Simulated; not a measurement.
# Mn2As2Rb2, r2SCAN0: a self-consistent calculation at fixed positions

Program: an electronic-structure code (development build), plane waves with its own PAW datasets. The cell is a known structure type with other elements put in, at an estimated volume. It was generated, and needn't be a real material.

## Input

Lengths are in Å, energies in eV and positions fractional. Keys for the starting density, mixing and convergence are left out.

```yaml
crystal:
  lattice:
    - [4.30021, 0.0, 0.0]
    - [0.0, 4.30021, 0.0]
    - [0.0, 0.0, 8.018792]
  atoms:
    - { symbol: Mn, position: [0.0, 0.0, 0.0] }
    - { symbol: Mn, position: [0.5, 0.5, 0.0] }
    - { symbol: As, position: [0.0, 0.5, 0.1764] }
    - { symbol: As, position: [0.5, 0.0, 0.8236] }
    - { symbol: Rb, position: [0.0, 0.5, 0.6414] }
    - { symbol: Rb, position: [0.5, 0.0, 0.3586] }
kpoints:
  mp_grid: { grid: [3, 3, 1], shift: [0, 0, 0] }
magnetization:
  spin_polarized: false
scf:
  occupations: { method: gaussian, width: 0.0887 }
hamiltonian:
  pseudopotentials: { kind: paw }
  xc: r2scan0
basis:
  ecutwfc: 500
```

## Result

The hybrid ran on the mesh above. Its free energy and density were then corrected to a 4×4×3 mesh, by adding the change that an r2SCAN run showed between the two meshes.

- Free energy: -24083.1388 eV per cell, -4013.8565 eV per atom (its zero depends on the PAW datasets)
- Valence electrons: 78
- k-points at the start of the run: 3
- Spin: not polarised

Electrons near each atom are the smooth valence density's integral over a sphere (radii in Å: Mn 1.40, As 1.40, Rb 1.40). The spheres may overlap, only waves up to 11 Å⁻¹ are summed, and the values aren't ionic charges.

| Atom | Electrons |
|---|---|
| Mn 1 | 14.25 |
| Mn 2 | 14.25 |
| As 3 | 14.18 |
| As 4 | 14.18 |
| Rb 5 | 7.50 |
| Rb 6 | 7.50 |

Long-wave Fourier components of the smooth valence density, as the integral over the cell of the density times exp(-iG·r), in electrons:

| h k l | d, Å | Re | Im |
|---|---|---|---|
| 0 0 1 | 8.019 | 31.1 | 0.00 |
| 0 0 2 | 4.009 | 7.21 | 0.00 |
| 0 1 1 | 3.790 | 0.00 | 12.5 |
| 0 1 -1 | 3.790 | 0.00 | -12.5 |
| 1 0 1 | 3.790 | 0.00 | -12.5 |
| 1 0 -1 | 3.790 | 0.00 | 12.5 |
| 1 1 0 | 3.041 | -8.11 | 0.00 |
| 1 -1 0 | 3.041 | -8.11 | 0.00 |
| 0 1 2 | 2.933 | 0.00 | 23.6 |
| 0 1 -2 | 2.933 | 0.00 | -23.6 |
| 1 0 2 | 2.933 | 0.00 | -23.6 |
| 1 0 -2 | 2.933 | 0.00 | 23.6 |
| 1 1 1 | 2.843 | 16.4 | 0.00 |
| 1 1 -1 | 2.843 | 16.4 | 0.00 |

This state isn't known to be the ground state. Spin polarisation was switched off, and a magnetic state may lie much lower.
